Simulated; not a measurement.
# O8Ag2La2TiMo, a composed functional: a self-consistent calculation at fixed positions

Program: an electronic-structure code (development build), plane waves with its own PAW datasets. The cell is a crystal's, with a point defect. It was generated, and needn't be a real material.

## Input

Lengths are in Å, energies in eV and positions fractional. Keys for the starting density, mixing and convergence are left out.

```yaml
crystal:
  lattice:
    - [3.745781, -0.037195, -0.06496]
    - [-0.037195, 3.766618, -0.017391]
    - [-0.23014, -0.061612, 13.681383]
  atoms:
    - { symbol: O, position: [0.016749, 0.989655, 0.243595] }
    - { symbol: O, position: [0.489682, 0.519319, 0.239507] }
    - { symbol: O, position: [0.50839, 0.487944, 0.760941] }
    - { symbol: O, position: [0.992398, 0.998167, 0.75639] }
    - { symbol: Ag, position: [0.987494, 0.480673, 0.575599] }
    - { symbol: Ag, position: [0.493231, 0.993517, 0.416261] }
    - { symbol: La, position: [0.998879, 0.492912, 0.886424] }
    - { symbol: La, position: [0.511499, 0.023084, 0.112334] }
    - { symbol: Ti, position: [0.982729, 0.492088, 0.276563] }
    - { symbol: Mo, position: [0.499687, 0.991296, 0.721533] }
    - { symbol: O, position: [0.009833, 0.503369, 0.079398] }
    - { symbol: O, position: [0.509381, 0.991651, 0.921583] }
    - { symbol: O, position: [0.006477, 0.486384, 0.405293] }
    - { symbol: O, position: [0.50819, 0.014281, 0.596945] }
kpoints:
  mp_grid: { grid: [5, 5, 2], shift: [0.0, 0.5, 0.0] }
magnetization:
  spin_polarized: false
scf:
  occupations: { method: fermi_dirac }
  lower_state_search: "off"
hamiltonian:
  pseudopotentials: { kind: paw }
  xc: { exchange: r2scan, correlation: pbesol }
basis:
  ecutwfc: 500
```

## Result

- Free energy: -39830.2420 eV per cell, -2845.0173 eV per atom (its zero depends on the PAW datasets)
- Energy extrapolated to zero smearing: -39830.1753 eV per cell
- Valence electrons: 134
- k-points at the start of the run: 26
- Spin: not polarised

Electrons near each atom are the smooth valence density's integral over a sphere (radii in Å: O 0.95, Ag 1.40, La 1.40, Ti 1.40, Mo 1.40). The spheres may overlap, only waves up to 11 Å⁻¹ are summed, and the values aren't ionic charges.

| Atom | Electrons |
|---|---|
| O 1 | 5.81 |
| O 2 | 5.81 |
| O 3 | 5.88 |
| O 4 | 5.89 |
| Ag 5 | 17.87 |
| Ag 6 | 17.81 |
| La 7 | 8.13 |
| La 8 | 8.11 |
| Ti 9 | 12.20 |
| Mo 10 | 13.93 |
| O 11 | 5.65 |
| O 12 | 5.65 |
| O 13 | 5.69 |
| O 14 | 5.79 |

Long-wave Fourier components of the smooth valence density, as its integral over the cell times exp(-iG·r), in electrons:

| h k l | d, Å | Re | Im |
|---|---|---|---|
| 0 0 1 | 13.675 | -19.3 | 1.04 |
| 0 0 2 | 6.837 | -12.4 | 0.15 |
| 0 0 3 | 4.558 | 0.38 | -1.17 |
| 0 1 0 | 3.766 | 0.79 | -2.00 |
| 1 0 0 | 3.744 | -0.81 | 1.53 |
| 1 0 -1 | 3.643 | 1.13 | 6.27 |
| 0 1 -1 | 3.640 | -1.21 | -5.36 |
| 0 1 1 | 3.622 | 0.89 | 8.00 |
| 1 0 1 | 3.580 | -2.07 | -6.97 |
| 0 0 4 | 3.419 | -0.26 | -0.28 |
| 1 0 -2 | 3.332 | 0.53 | 7.31 |
| 0 1 -2 | 3.312 | 0.24 | -8.89 |
| 0 1 2 | 3.285 | -3.66 | 5.83 |
| 1 0 2 | 3.237 | 2.75 | -7.50 |

This state isn't known to be the ground state.
